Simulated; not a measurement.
# Ru4Tb2Si4, PBE: a self-consistent calculation at fixed positions

Program: an electronic-structure code (development build), plane waves with its own PAW datasets. The cell is a known structure type with other elements put in, at an estimated volume. It was generated, and needn't be a real material.

## Input

Lengths are in Å, energies in eV and positions fractional. Keys for the starting density, mixing and convergence are left out.

```yaml
crystal:
  lattice:
    - [4.10284321, 4.10284321, 0.0]
    - [6.15426481, 2.0514216, -5.05614167]
    - [2.0514216, 6.15426481, -5.05614167]
  atoms:
    - { symbol: Ru, position: [0.25, 0.0, 0.5], spin: 2.0 }
    - { symbol: Ru, position: [0.75, 0.5, 0.0], spin: -2.0 }
    - { symbol: Ru, position: [0.25, 0.5, 0.0], spin: 2.0 }
    - { symbol: Ru, position: [0.75, 0.0, 0.5], spin: -2.0 }
    - { symbol: Tb, position: [0.0, 0.0, 0.0], spin: 6.0 }
    - { symbol: Tb, position: [0.5, 0.5, 0.5], spin: -6.0 }
    - { symbol: Si, position: [0.254, 0.123, 0.123], spin: 0.0 }
    - { symbol: Si, position: [0.754, 0.623, 0.623], spin: 0.0 }
    - { symbol: Si, position: [0.246, 0.377, 0.377], spin: 0.0 }
    - { symbol: Si, position: [0.746, 0.877, 0.877], spin: 0.0 }
kpoints:
  mp_grid: { grid: [5, 4, 4], shift: [0.0, 0.0, 0.0] }
magnetization:
  spin_polarized: true
scf:
  occupations: { method: fermi_dirac }
hamiltonian:
  pseudopotentials: { kind: paw }
  xc: pbe
basis:
  ecutwfc: 420
```

## Result

- Free energy: -45954.0848 eV per cell, -4595.4085 eV per atom (its zero depends on the PAW datasets)
- Energy extrapolated to zero smearing: -45953.8164 eV per cell
- Valence electrons: 118
- k-points at the start of the run: 27
- Spin: collinear
- Total spin moment of the cell: about 0.0 μB

Electrons near each atom are the smooth valence density's integral over a sphere (radii in Å: Ru 1.40, Tb 1.40, Si 1.40). The spheres may overlap, only waves up to 11 Å⁻¹ are summed, and the values aren't ionic charges. The spin moments are the program's own, from other spheres that don't overlap.

| Atom | Electrons | Spin moment, μB |
|---|---|---|
| Ru 1 | 15.38 | 0.00 |
| Ru 2 | 15.38 | 0.00 |
| Ru 3 | 15.38 | 0.00 |
| Ru 4 | 15.38 | 0.00 |
| Tb 5 | 16.70 | 5.89 |
| Tb 6 | 16.70 | -5.89 |
| Si 7 | 3.87 | 0.00 |
| Si 8 | 3.87 | 0.00 |
| Si 9 | 3.87 | 0.00 |
| Si 10 | 3.87 | 0.00 |

Long-wave Fourier components of the smooth valence density, as its integral over the cell times exp(-iG·r), in electrons:

| h k l | d, Å | Re | Im |
|---|---|---|---|
| 0 1 1 | 5.056 | -22.1 | 0.00 |
| 1 2 1 | 3.802 | 21.8 | 0.00 |
| 1 1 0 | 3.802 | 21.8 | 0.00 |
| 1 1 2 | 3.802 | 21.8 | 0.00 |
| 1 0 1 | 3.802 | 21.8 | 0.00 |
| 0 1 -1 | 2.901 | -11.2 | 0.00 |
| 2 2 2 | 2.901 | -11.2 | 0.00 |
| 1 3 2 | 2.604 | 22.2 | 0.00 |
| 1 0 -1 | 2.604 | 22.2 | 0.00 |
| 1 2 3 | 2.604 | 22.2 | 0.00 |
| 1 -1 0 | 2.604 | 22.2 | 0.00 |
| 0 2 2 | 2.528 | 49.4 | 0.00 |
| 0 0 2 | 2.516 | 51.7 | 0.00 |
| 0 2 0 | 2.516 | 51.7 | 0.00 |

This state isn't known to be the ground state. An open f shell has many self-consistent states, and a run often ends in a higher one.
